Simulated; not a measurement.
# PrFe2O4, PBE +U: a self-consistent calculation at fixed positions

Program: an electronic-structure code (development build), plane waves with its own PAW datasets. The cell is a known structure type with other elements put in, at an estimated volume. It was generated, and needn't be a real material.

## Input

Lengths are in Å, energies in eV and positions fractional. Keys for the starting density, mixing and convergence are left out.

```yaml
crystal:
  lattice:
    - [3.56487246, 0.0, 0.0]
    - [-1.78243673, 3.08727226, 0.0]
    - [-1.78243673, 1.02908741, 8.61691131]
  atoms:
    - { symbol: Pr, position: [0.0, 0.0, 0.0], spin: 2.0 }
    - { symbol: Fe, position: [0.215, 0.785, 0.645], spin: -4.0 }
    - { symbol: Fe, position: [0.785, 0.215, 0.355], spin: 4.0 }
    - { symbol: O, position: [0.2925, 0.7075, 0.8775] }
    - { symbol: O, position: [0.7075, 0.2925, 0.1225] }
    - { symbol: O, position: [0.1292, 0.8708, 0.3876] }
    - { symbol: O, position: [0.8708, 0.1292, 0.6124] }
kpoints:
  mp_grid: { grid: [6, 6, 2], shift: [0.0, 0.0, 0.5] }
magnetization:
  spin_polarized: true
scf:
  occupations: { method: fermi_dirac }
hamiltonian:
  pseudopotentials: { kind: paw }
  xc: pbe
  hubbard:
    projectors: all-electron-ortho-atomic
    sites: [{ species: Pr, l: f, u_eff: 6.3 }]
basis:
  ecutwfc: 420
```

## Result

- Free energy: -18167.4544 eV per cell, -2595.3506 eV per atom (its zero depends on the PAW datasets)
- Energy extrapolated to zero smearing: -18167.3840 eV per cell
- Valence electrons: 69
- k-points at the start of the run: 21
- Spin: collinear
- Total spin moment of the cell: about 2.0 μB

Electrons near each atom are the smooth valence density's integral over a sphere (radii in Å: Pr 1.40, Fe 1.40, O 0.95). The spheres may overlap, only waves up to 11 Å⁻¹ are summed, and the values aren't ionic charges. The spin moments are the program's own, from other spheres that don't overlap.

| Atom | Electrons | Spin moment, μB |
|---|---|---|
| Pr 1 | 10.62 | 1.88 |
| Fe 2 | 15.39 | -3.51 |
| Fe 3 | 15.39 | 3.51 |
| O 4 | 5.75 | -0.11 |
| O 5 | 5.75 | 0.09 |
| O 6 | 5.63 | 0.23 |
| O 7 | 5.63 | -0.24 |

Eigenvalues of the Hubbard occupation matrices (spin up; spin down):

- Pr 1 4f: 0.01 0.01 0.01 0.02 0.03 1.00 1.00; 0.00 0.01 0.01 0.01 0.02 0.02 0.03

Long-wave Fourier components of the smooth valence density, as its integral over the cell times exp(-iG·r), in electrons:

| h k l | d, Å | Re | Im |
|---|---|---|---|
| 0 0 1 | 8.617 | -7.56 | 0.00 |
| 0 0 2 | 4.309 | 3.77 | 0.00 |
| 0 1 0 | 3.066 | 14.7 | 0.00 |
| 1 0 0 | 3.066 | 14.7 | 0.00 |
| 1 -1 -1 | 3.066 | 14.7 | 0.00 |
| 0 1 1 | 3.003 | -23.0 | 0.00 |
| 1 -1 0 | 3.003 | -23.0 | 0.00 |
| 1 0 -1 | 3.003 | -23.0 | 0.00 |
| 0 0 3 | 2.872 | 24.1 | 0.00 |
| 0 1 -1 | 2.786 | 14.5 | 0.00 |
| 1 0 1 | 2.786 | 14.5 | 0.00 |
| 1 -1 -2 | 2.786 | 14.5 | 0.00 |
| 0 1 2 | 2.651 | 10.2 | 0.00 |
| 1 0 -2 | 2.651 | 10.2 | 0.00 |

This state isn't known to be the ground state. An open f shell has many self-consistent states, and a run often ends in a higher one.
